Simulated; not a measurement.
# Zr4Cl16, r2SCAN: a self-consistent calculation at fixed positions

Program: an electronic-structure code (development build), plane waves with its own PAW datasets. The cell is a slab in vacuum. It was generated, and needn't be a real material.

## Input

Lengths are in Å, energies in eV and positions fractional. Keys for the starting density, mixing and convergence are left out.

```yaml
crystal:
  lattice:
    - [6.872425, 0.0, 0.0]
    - [1.976987, -6.489641, 0.0]
    - [0.0, 0.0, 20.197086]
  atoms:
    - { symbol: Zr, position: [0.062833, 0.575419, 0.193537] }
    - { symbol: Zr, position: [0.511725, 0.018545, 0.46109] }
    - { symbol: Zr, position: [0.671636, 0.179878, 0.258944] }
    - { symbol: Zr, position: [0.130375, 0.613276, 0.527421] }
    - { symbol: Cl, position: [0.72277, 0.836523, 0.171295] }
    - { symbol: Cl, position: [0.168393, 0.277682, 0.439996] }
    - { symbol: Cl, position: [0.815068, 0.315648, 0.153834] }
    - { symbol: Cl, position: [0.263458, 0.752342, 0.423026] }
    - { symbol: Cl, position: [0.342009, 0.22001, 0.168929] }
    - { symbol: Cl, position: [0.787423, 0.677918, 0.437138] }
    - { symbol: Cl, position: [0.02718, 0.51913, 0.049815] }
    - { symbol: Cl, position: [0.475944, 0.960778, 0.323062] }
    - { symbol: Cl, position: [0.584377, 0.457951, 0.009199] }
    - { symbol: Cl, position: [0.022643, 0.905106, 0.279341] }
    - { symbol: Cl, position: [0.273657, 0.767396, 0.128832] }
    - { symbol: Cl, position: [0.717359, 0.215619, 0.400727] }
    - { symbol: Cl, position: [0.964006, 0.071533, 0.010558] }
    - { symbol: Cl, position: [0.397913, 0.5171, 0.282256] }
    - { symbol: Cl, position: [0.48456, 0.99109, 0.024294] }
    - { symbol: Cl, position: [0.932571, 0.42433, 0.29573] }
kpoints:
  mp_grid: { grid: [3, 3, 1], shift: [0.5, 0.5, 0.0] }
magnetization:
  spin_polarized: false
scf:
  occupations: { method: fermi_dirac }
  lower_state_search: "off"
hamiltonian:
  pseudopotentials: { kind: paw }
  xc: r2scan
basis:
  ecutwfc: 500
```

## Result

- Free energy: -34136.1861 eV per cell, -1706.8093 eV per atom (its zero depends on the PAW datasets)
- Energy extrapolated to zero smearing: -34135.8727 eV per cell
- Valence electrons: 160
- k-points at the start of the run: 5
- Spin: not polarised

Electrons near each atom are the smooth valence density's integral over a sphere (radii in Å: Zr 1.40, Cl 1.28). The spheres may overlap, only waves up to 11 Å⁻¹ are summed, and the values aren't ionic charges.

| Atom | Electrons |
|---|---|
| Zr 1 | 9.60 |
| Zr 2 | 9.68 |
| Zr 3 | 9.57 |
| Zr 4 | 9.71 |
| Cl 5 | 6.20 |
| Cl 6 | 6.20 |
| Cl 7 | 6.17 |
| Cl 8 | 6.16 |
| Cl 9 | 6.18 |
| Cl 10 | 6.19 |
| Cl 11 | 5.97 |
| Cl 12 | 6.20 |
| Cl 13 | 5.85 |
| Cl 14 | 6.23 |
| Cl 15 | 6.11 |
| Cl 16 | 6.21 |
| Cl 17 | 5.85 |
| Cl 18 | 6.23 |
| Cl 19 | 5.87 |
| Cl 20 | 6.24 |

Long-wave Fourier components of the smooth valence density, as its integral over the cell times exp(-iG·r), in electrons:

| h k l | d, Å | Re | Im |
|---|---|---|---|
| 0 0 1 | 20.197 | -8.77 | -89.2 |
| 0 0 2 | 10.098 | 9.47 | -0.66 |
| 0 0 3 | 6.732 | -11.3 | -9.68 |
| 1 0 0 | 6.574 | 2.27 | -0.74 |
| 0 1 0 | 6.490 | -2.78 | -0.21 |
| 1 0 1 | 6.251 | 9.00 | 6.49 |
| 1 0 -1 | 6.251 | -1.68 | 8.00 |
| 0 1 1 | 6.178 | -7.56 | -5.65 |
| 0 1 -1 | 6.178 | 1.88 | -6.91 |
| 1 0 2 | 5.510 | -8.92 | -20.9 |
| 1 0 -2 | 5.510 | 3.40 | 2.62 |
| 1 1 0 | 5.487 | -9.78 | 18.9 |
| 0 1 2 | 5.460 | 8.21 | 18.9 |
| 0 1 -2 | 5.460 | -3.38 | -4.40 |

This state isn't known to be the ground state.
